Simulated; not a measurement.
# Cu2Ti4S8Se, a composed functional: a self-consistent calculation at fixed positions

Program: an electronic-structure code (development build), plane waves with its own PAW datasets. The cell is a crystal's, with a point defect. It was generated, and needn't be a real material.

## Input

Lengths are in Å, energies in eV and positions fractional. Keys for the starting density, mixing and convergence are left out.

```yaml
crystal:
  lattice:
    - [0.007594, 5.080906, 5.011856]
    - [5.067202, 0.03916, 4.98029]
    - [5.061815, 5.043952, 0.044548]
  atoms:
    - { symbol: Cu, position: [0.113362, 0.131226, 0.127453] }
    - { symbol: Cu, position: [0.86858, 0.870705, 0.883159] }
    - { symbol: Ti, position: [0.494308, 0.50722, 0.503036] }
    - { symbol: Ti, position: [0.99673, 0.51263, 0.497825] }
    - { symbol: Ti, position: [0.501864, 0.492906, 0.006569] }
    - { symbol: Ti, position: [0.489923, 0.000467, 0.500324] }
    - { symbol: S, position: [0.256613, 0.260894, 0.251263] }
    - { symbol: S, position: [0.274186, 0.748713, 0.729847] }
    - { symbol: S, position: [0.250359, 0.246601, 0.75269] }
    - { symbol: S, position: [0.762111, 0.267139, 0.730694] }
    - { symbol: S, position: [0.735089, 0.246486, 0.272225] }
    - { symbol: S, position: [0.738452, 0.738015, 0.752622] }
    - { symbol: S, position: [0.244902, 0.737052, 0.258853] }
    - { symbol: S, position: [0.737301, 0.740185, 0.269877] }
    - { symbol: Se, position: [0.465873, 0.906278, 0.9242] }
kpoints:
  mp_grid: { grid: [3, 3, 3], shift: [0.0, 0.0, 0.5] }
magnetization:
  spin_polarized: false
scf:
  occupations: { method: fermi_dirac }
  lower_state_search: "off"
hamiltonian:
  pseudopotentials: { kind: paw }
  xc:
    exchange: { pbe: { weight: 1.0, kappa: 0.584, mu: 0.1209 } }
    correlation: lda
basis:
  ecutwfc: 420
```

## Result

- Free energy: -35833.3469 eV per cell, -2388.8898 eV per atom (its zero depends on the PAW datasets)
- Energy extrapolated to zero smearing: -35833.2059 eV per cell
- Valence electrons: 150
- k-points at the start of the run: 14
- Spin: not polarised

Electrons near each atom are the smooth valence density's integral over a sphere (radii in Å: Cu 1.40, Ti 1.40, S 1.32, Se 1.40). The spheres may overlap, only waves up to 11 Å⁻¹ are summed, and the values aren't ionic charges.

| Atom | Electrons |
|---|---|
| Cu 1 | 19.12 |
| Cu 2 | 18.84 |
| Ti 3 | 11.07 |
| Ti 4 | 11.08 |
| Ti 5 | 11.13 |
| Ti 6 | 11.16 |
| S 7 | 5.51 |
| S 8 | 5.55 |
| S 9 | 5.71 |
| S 10 | 5.49 |
| S 11 | 5.52 |
| S 12 | 6.18 |
| S 13 | 5.75 |
| S 14 | 5.55 |
| Se 15 | 16.20 |

Long-wave Fourier components of the smooth valence density, as its integral over the cell times exp(-iG·r), in electrons:

| h k l | d, Å | Re | Im |
|---|---|---|---|
| 1 1 1 | 5.838 | -6.68 | -13.4 |
| 1 0 0 | 5.826 | -10.6 | -2.23 |
| 0 1 0 | 5.777 | 13.6 | 8.37 |
| 0 0 1 | 5.769 | 14.7 | 5.23 |
| 0 1 1 | 5.061 | 6.08 | 10.6 |
| 1 0 1 | 5.042 | -9.22 | -8.40 |
| 1 1 0 | 4.973 | -9.92 | -10.9 |
| 1 1 2 | 3.573 | -28.9 | -12.7 |
| 1 -1 0 | 3.571 | 19.9 | 5.60 |
| 2 1 1 | 3.568 | -30.2 | 8.21 |
| 1 2 1 | 3.552 | -27.7 | -11.5 |
| 1 0 -1 | 3.543 | 19.5 | 5.81 |
| 0 1 -1 | 3.514 | 42.7 | 0.29 |
| 1 2 2 | 3.053 | -27.5 | -7.80 |

This state isn't known to be the ground state.
